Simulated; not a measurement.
# As2Li2Be2Pt3Zn, r2SCAN: a self-consistent calculation at fixed positions

Program: an electronic-structure code (development build), plane waves with its own PAW datasets. The cell is a stack of two films. It was generated, and needn't be a real material.

## Input

Lengths are in Å, energies in eV and positions fractional. Keys for the starting density, mixing and convergence are left out.

```yaml
crystal:
  lattice:
    - [4.003228, 0.016462, 0.098322]
    - [-0.025256, -5.808598, -0.020329]
    - [0.192474, 0.025939, 7.511601]
  atoms:
    - { symbol: As, position: [0.647078, 0.177745, 0.396789] }
    - { symbol: As, position: [0.139337, 0.612248, 0.125205] }
    - { symbol: Li, position: [0.671305, 0.745368, 0.402496] }
    - { symbol: Li, position: [0.146922, 0.044286, 0.120267] }
    - { symbol: Be, position: [0.641757, 0.392484, 0.127371] }
    - { symbol: Be, position: [0.135088, 0.40411, 0.410453] }
    - { symbol: Pt, position: [0.415961, 0.958349, 0.674377] }
    - { symbol: Pt, position: [0.945172, 0.200222, 0.861747] }
    - { symbol: Pt, position: [0.443752, 0.471446, 0.674301] }
    - { symbol: Zn, position: [0.950571, 0.685421, 0.883596] }
kpoints:
  mp_grid: { grid: [5, 3, 3], shift: [0.0, 0.5, 0.0] }
magnetization:
  spin_polarized: false
scf:
  occupations: { method: fermi_dirac }
  lower_state_search: "off"
hamiltonian:
  pseudopotentials: { kind: paw }
  xc: r2scan
basis:
  ecutwfc: 500
```

## Result

- Free energy: -51261.9128 eV per cell, -5126.1913 eV per atom (its zero depends on the PAW datasets)
- Energy extrapolated to zero smearing: -51261.8322 eV per cell
- Valence electrons: 106
- k-points at the start of the run: 23
- Spin: not polarised

Electrons near each atom are the smooth valence density's integral over a sphere (radii in Å: As 1.40, Li 1.40, Be 1.31, Pt 1.40, Zn 1.40). The spheres may overlap, only waves up to 11 Å⁻¹ are summed, and the values aren't ionic charges.

| Atom | Electrons |
|---|---|
| As 1 | 14.19 |
| As 2 | 14.46 |
| Li 3 | 2.76 |
| Li 4 | 2.87 |
| Be 5 | 1.73 |
| Be 6 | 1.70 |
| Pt 7 | 16.83 |
| Pt 8 | 16.86 |
| Pt 9 | 16.85 |
| Zn 10 | 11.51 |

Long-wave Fourier components of the smooth valence density, as its integral over the cell times exp(-iG·r), in electrons:

| h k l | d, Å | Re | Im |
|---|---|---|---|
| 0 0 1 | 7.505 | 2.12 | 25.9 |
| 0 1 0 | 5.808 | -3.88 | -6.96 |
| 0 1 -1 | 4.608 | -11.3 | 6.19 |
| 0 1 1 | 4.579 | -6.93 | 13.3 |
| 1 0 0 | 3.999 | -1.58 | -3.41 |
| 0 0 2 | 3.752 | -11.7 | 0.32 |
| 1 0 1 | 3.605 | 39.7 | -11.7 |
| 1 0 -1 | 3.458 | 31.6 | 1.12 |
| 1 -1 0 | 3.307 | -18.9 | 1.56 |
| 1 1 0 | 3.281 | 7.32 | 12.4 |
| 0 1 -2 | 3.161 | -16.7 | -10.8 |
| 0 1 2 | 3.142 | 17.4 | 10.9 |
| 1 -1 1 | 3.078 | -2.73 | 12.4 |
| 1 1 1 | 3.049 | 13.8 | -0.07 |

This state isn't known to be the ground state.
